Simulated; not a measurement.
# Fe2Cl2O2, r2SCAN: a self-consistent calculation at fixed positions

Program: an electronic-structure code (development build), plane waves with its own PAW datasets. The cell is strained, with displaced atoms. It was generated, and needn't be a real material.

## Input

Lengths are in Å, energies in eV and positions fractional. Keys for the starting density, mixing and convergence are left out.

```yaml
crystal:
  lattice:
    - [3.824258, -0.02433, 0.035618]
    - [-0.049634, 7.74856, 0.031375]
    - [0.031344, 0.013534, 3.330449]
  atoms:
    - { symbol: Fe, position: [0.001253, 0.100555, 0.514465] }
    - { symbol: Fe, position: [0.510494, 0.909695, 0.006486] }
    - { symbol: Cl, position: [0.988252, 0.305602, 0.9706] }
    - { symbol: Cl, position: [0.50649, 0.691397, 0.493604] }
    - { symbol: O, position: [0.980656, 0.917249, 0.989922] }
    - { symbol: O, position: [0.499369, 0.08565, 0.48537] }
kpoints:
  mp_grid: { grid: [5, 3, 5], shift: [0.0, 0.5, 0.5] }
magnetization:
  spin_polarized: false
scf:
  occupations: { method: fermi_dirac }
  lower_state_search: "off"
hamiltonian:
  pseudopotentials: { kind: paw }
  xc: r2scan
basis:
  ecutwfc: 500
```

## Result

- Free energy: -12275.4092 eV per cell, -2045.9015 eV per atom (its zero depends on the PAW datasets)
- Energy extrapolated to zero smearing: -12275.2837 eV per cell
- Valence electrons: 58
- k-points at the start of the run: 38
- Spin: not polarised

Electrons near each atom are the smooth valence density's integral over a sphere (radii in Å: Fe 1.40, Cl 1.28, O 0.95). The spheres may overlap, only waves up to 11 Å⁻¹ are summed, and the values aren't ionic charges.

| Atom | Electrons |
|---|---|
| Fe 1 | 16.02 |
| Fe 2 | 16.03 |
| Cl 3 | 6.23 |
| Cl 4 | 6.18 |
| O 5 | 5.66 |
| O 6 | 5.66 |

Long-wave Fourier components of the smooth valence density, as its integral over the cell times exp(-iG·r), in electrons:

| h k l | d, Å | Re | Im |
|---|---|---|---|
| 0 1 0 | 7.748 | 30.1 | -0.92 |
| 0 2 0 | 3.874 | 7.05 | -0.85 |
| 1 0 0 | 3.824 | -0.01 | 1.84 |
| 1 -1 0 | 3.446 | 0.34 | 17.4 |
| 1 1 0 | 3.411 | -0.99 | -15.4 |
| 0 0 1 | 3.330 | -0.03 | 1.05 |
| 0 1 1 | 3.069 | 1.87 | 10.8 |
| 0 1 -1 | 3.050 | -0.72 | 10.5 |
| 1 -2 0 | 2.739 | -0.01 | 9.20 |
| 1 2 0 | 2.704 | -2.46 | -8.67 |
| 0 3 0 | 2.583 | -0.08 | 0.58 |
| 0 2 1 | 2.536 | 1.69 | 28.8 |
| 1 0 1 | 2.535 | -7.44 | 3.93 |
| 0 2 -1 | 2.515 | 0.95 | 29.1 |

This state isn't known to be the ground state.
